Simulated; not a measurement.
# La2C2N4S2, PBE with spin-orbit coupling: a self-consistent calculation at fixed positions

Program: an electronic-structure code (development build), plane waves with its own PAW datasets. The cell is a known structure type with other elements put in, at an estimated volume. It was generated, and needn't be a real material.

## Input

Lengths are in Å, energies in eV and positions fractional. Keys for the starting density, mixing and convergence are left out.

```yaml
crystal:
  lattice:
    - [5.164664, 0.0, 0.0]
    - [0.0, 3.905182, 0.0]
    - [-1.363476, 0.0, 7.181639]
  atoms:
    - { symbol: La, position: [0.82426, 0.25, 0.26333] }
    - { symbol: La, position: [0.17574, 0.75, 0.73667] }
    - { symbol: C, position: [0.6521, 0.25, 0.6412] }
    - { symbol: C, position: [0.3479, 0.75, 0.3588] }
    - { symbol: "N", position: [0.5671, 0.75, 0.3405] }
    - { symbol: "N", position: [0.4329, 0.25, 0.6595] }
    - { symbol: S, position: [0.74424, 0.75, 0.95653] }
    - { symbol: S, position: [0.25576, 0.25, 0.04347] }
    - { symbol: "N", position: [0.1213, 0.75, 0.3814] }
    - { symbol: "N", position: [0.8787, 0.25, 0.6186] }
kpoints:
  mp_grid: { grid: [4, 5, 3], shift: [0.5, 0.5, 0.0] }
magnetization:
  noncollinear: true
  spin_orbit: true
scf:
  occupations: { method: fermi_dirac }
hamiltonian:
  pseudopotentials: { kind: paw_fr }
  xc: pbe
basis:
  ecutwfc: 420
```

## Result

- Free energy: -16359.4598 eV per cell, -1635.9460 eV per atom (its zero depends on the PAW datasets)
- Energy extrapolated to zero smearing: -16359.3680 eV per cell
- Valence electrons: 62
- k-points at the start of the run: 18
- Spin: spinor wavefunctions, with every site's spin moment under 0.01 μB

Electrons near each atom are the smooth valence density's integral over a sphere (radii in Å: La 1.40, C 1.06, N 1.02, S 1.32). The spheres may overlap, only waves up to 11 Å⁻¹ are summed, and the values aren't ionic charges.

| Atom | Electrons |
|---|---|
| La 1 | 8.26 |
| La 2 | 8.26 |
| C 3 | 5.56 |
| C 4 | 5.56 |
| N 5 | 5.50 |
| N 6 | 5.50 |
| S 7 | 5.18 |
| S 8 | 5.18 |
| N 9 | 5.43 |
| N 10 | 5.43 |

Long-wave Fourier components of the smooth valence density, as its integral over the cell times exp(-iG·r), in electrons:

| h k l | d, Å | Re | Im |
|---|---|---|---|
| 0 0 1 | 7.182 | -7.90 | 0.00 |
| 1 0 0 | 5.074 | 1.05 | 0.00 |
| 1 0 -1 | 4.565 | -3.99 | 0.00 |
| 1 0 1 | 3.822 | 4.74 | 0.00 |
| 0 0 2 | 3.591 | -8.26 | 0.00 |
| 0 1 1 | 3.431 | 3.91 | 0.00 |
| 0 1 -1 | 3.431 | -3.91 | 0.00 |
| 1 0 -2 | 3.229 | -2.02 | 0.00 |
| 1 1 0 | 3.095 | 7.63 | 0.00 |
| 1 -1 0 | 3.095 | -7.63 | 0.00 |
| 1 1 -1 | 2.967 | -2.38 | 0.00 |
| 1 -1 -1 | 2.967 | 2.38 | 0.00 |
| 1 1 1 | 2.731 | -15.1 | 0.00 |
| 1 -1 1 | 2.731 | 15.1 | 0.00 |

This state isn't known to be the ground state.
